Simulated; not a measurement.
# BeZn4P3, PBE: a self-consistent calculation at fixed positions

Program: an electronic-structure code (development build), plane waves with its own PAW datasets. The cell is a known structure type with other elements put in, then strained and with its atoms displaced. It was generated, and needn't be a real material.

## Input

Lengths are in Å, energies in eV and positions fractional. Keys for the starting density, mixing and convergence are left out.

```yaml
crystal:
  lattice:
    - [3.769126, -0.114638, -0.016761]
    - [-1.983843, 3.324417, 0.023892]
    - [0.018975, -2.127613, 10.462003]
  atoms:
    - { symbol: Be, position: [0.493058, 0.996261, 0.501953] }
    - { symbol: Zn, position: [0.289059, 0.60079, 0.91732] }
    - { symbol: Zn, position: [0.686317, 0.397325, 0.088381] }
    - { symbol: Zn, position: [0.11227, 0.196329, 0.254287] }
    - { symbol: Zn, position: [0.90227, 0.841279, 0.731318] }
    - { symbol: P, position: [0.220095, 0.454214, 0.695362] }
    - { symbol: P, position: [0.752107, 0.521532, 0.294885] }
    - { symbol: P, position: [0.029169, 0.034067, 0.003369] }
kpoints:
  mp_grid: { grid: [6, 6, 2], shift: [0.0, 0.0, 0.0] }
magnetization:
  spin_polarized: false
scf:
  occupations: { method: fermi_dirac }
  lower_state_search: "off"
hamiltonian:
  pseudopotentials: { kind: paw }
  xc: pbe
basis:
  ecutwfc: 420
```

## Result

- Free energy: -15632.1733 eV per cell, -1954.0217 eV per atom (its zero depends on the PAW datasets)
- Energy extrapolated to zero smearing: -15632.1335 eV per cell
- Valence electrons: 65
- k-points at the start of the run: 40
- Spin: not polarised

Electrons near each atom are the smooth valence density's integral over a sphere (radii in Å: Be 1.31, Zn 1.40, P 1.39). The spheres may overlap, only waves up to 11 Å⁻¹ are summed, and the values aren't ionic charges.

| Atom | Electrons |
|---|---|
| Be 1 | 1.04 |
| Zn 2 | 11.70 |
| Zn 3 | 11.91 |
| Zn 4 | 11.92 |
| Zn 5 | 11.86 |
| P 6 | 4.96 |
| P 7 | 5.07 |
| P 8 | 5.04 |

Long-wave Fourier components of the smooth valence density, as its integral over the cell times exp(-iG·r), in electrons:

| h k l | d, Å | Re | Im |
|---|---|---|---|
| 0 0 1 | 10.472 | 18.2 | -0.60 |
| 0 0 2 | 5.236 | -11.8 | -2.76 |
| 0 0 3 | 3.491 | 8.79 | 0.81 |
| 1 -1 0 | 3.335 | 12.6 | 0.81 |
| 1 -1 1 | 3.268 | -8.28 | -0.09 |
| 0 1 -1 | 3.242 | 10.2 | -3.06 |
| 0 1 0 | 3.200 | -7.92 | -1.77 |
| 1 0 0 | 3.161 | 10.1 | -1.41 |
| 1 0 -1 | 3.116 | -4.92 | -2.65 |
| 1 -1 -1 | 3.095 | 1.10 | 0.15 |
| 0 1 -2 | 3.003 | -1.36 | 1.83 |
| 1 0 1 | 2.943 | -2.36 | 0.24 |
| 1 -1 2 | 2.941 | -28.9 | -3.04 |
| 0 1 1 | 2.906 | -28.8 | 1.09 |

This state isn't known to be the ground state.
